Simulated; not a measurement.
# CeZn3, PBE: a self-consistent calculation at fixed positions

Program: an electronic-structure code (development build), plane waves with its own PAW datasets. The cell is a known structure type with other elements put in, at an estimated volume. It was generated, and needn't be a real material.

## Input

Lengths are in Å, energies in eV and positions fractional. Keys for the starting density, mixing and convergence are left out.

```yaml
crystal:
  lattice:
    - [4.14735, 0.0, 0.0]
    - [0.0, 4.14735, 0.0]
    - [0.0, 0.0, 4.14735]
  atoms:
    - { symbol: Ce, position: [0.0, 0.0, 0.0] }
    - { symbol: Zn, position: [0.0, 0.5, 0.5] }
    - { symbol: Zn, position: [0.5, 0.0, 0.5] }
    - { symbol: Zn, position: [0.5, 0.5, 0.0] }
kpoints:
  mp_grid: { grid: [4, 4, 4], shift: [0.5, 0.5, 0.5] }
magnetization:
  spin_polarized: false
scf:
  occupations: { method: fermi_dirac, width: 0.013 }
  lower_state_search: "off"
hamiltonian:
  pseudopotentials: { kind: paw }
  xc: pbe
basis:
  ecutwfc: 420
```

## Result

- Free energy: -16532.5889 eV per cell, -4133.1472 eV per atom (its zero depends on the PAW datasets)
- Energy extrapolated to zero smearing: -16532.5855 eV per cell
- Valence electrons: 48
- k-points at the start of the run: 4
- Spin: not polarised

Electrons near each atom are the smooth valence density's integral over a sphere (radii in Å: Ce 1.40, Zn 1.40). The spheres may overlap, only waves up to 11 Å⁻¹ are summed, and the values aren't ionic charges.

| Atom | Electrons |
|---|---|
| Ce 1 | 9.57 |
| Zn 2 | 11.34 |
| Zn 3 | 11.34 |
| Zn 4 | 11.34 |

Long-wave Fourier components of the smooth valence density, as its integral over the cell times exp(-iG·r), in electrons:

| h k l | d, Å | Re | Im |
|---|---|---|---|
| 0 0 1 | 4.147 | -2.75 | 0.00 |
| 0 1 0 | 4.147 | -2.75 | 0.00 |
| 1 0 0 | 4.147 | -2.75 | 0.00 |
| 0 1 1 | 2.933 | -4.01 | 0.00 |
| 0 1 -1 | 2.933 | -4.01 | 0.00 |
| 1 0 1 | 2.933 | -4.01 | 0.00 |
| 1 0 -1 | 2.933 | -4.01 | 0.00 |
| 1 1 0 | 2.933 | -4.01 | 0.00 |
| 1 -1 0 | 2.933 | -4.01 | 0.00 |
| 1 1 1 | 2.394 | 24.6 | 0.00 |
| 1 1 -1 | 2.394 | 24.6 | 0.00 |
| 1 -1 1 | 2.394 | 24.6 | 0.00 |
| 1 -1 -1 | 2.394 | 24.6 | 0.00 |
| 0 0 2 | 2.074 | 21.4 | 0.00 |

This state isn't known to be the ground state.
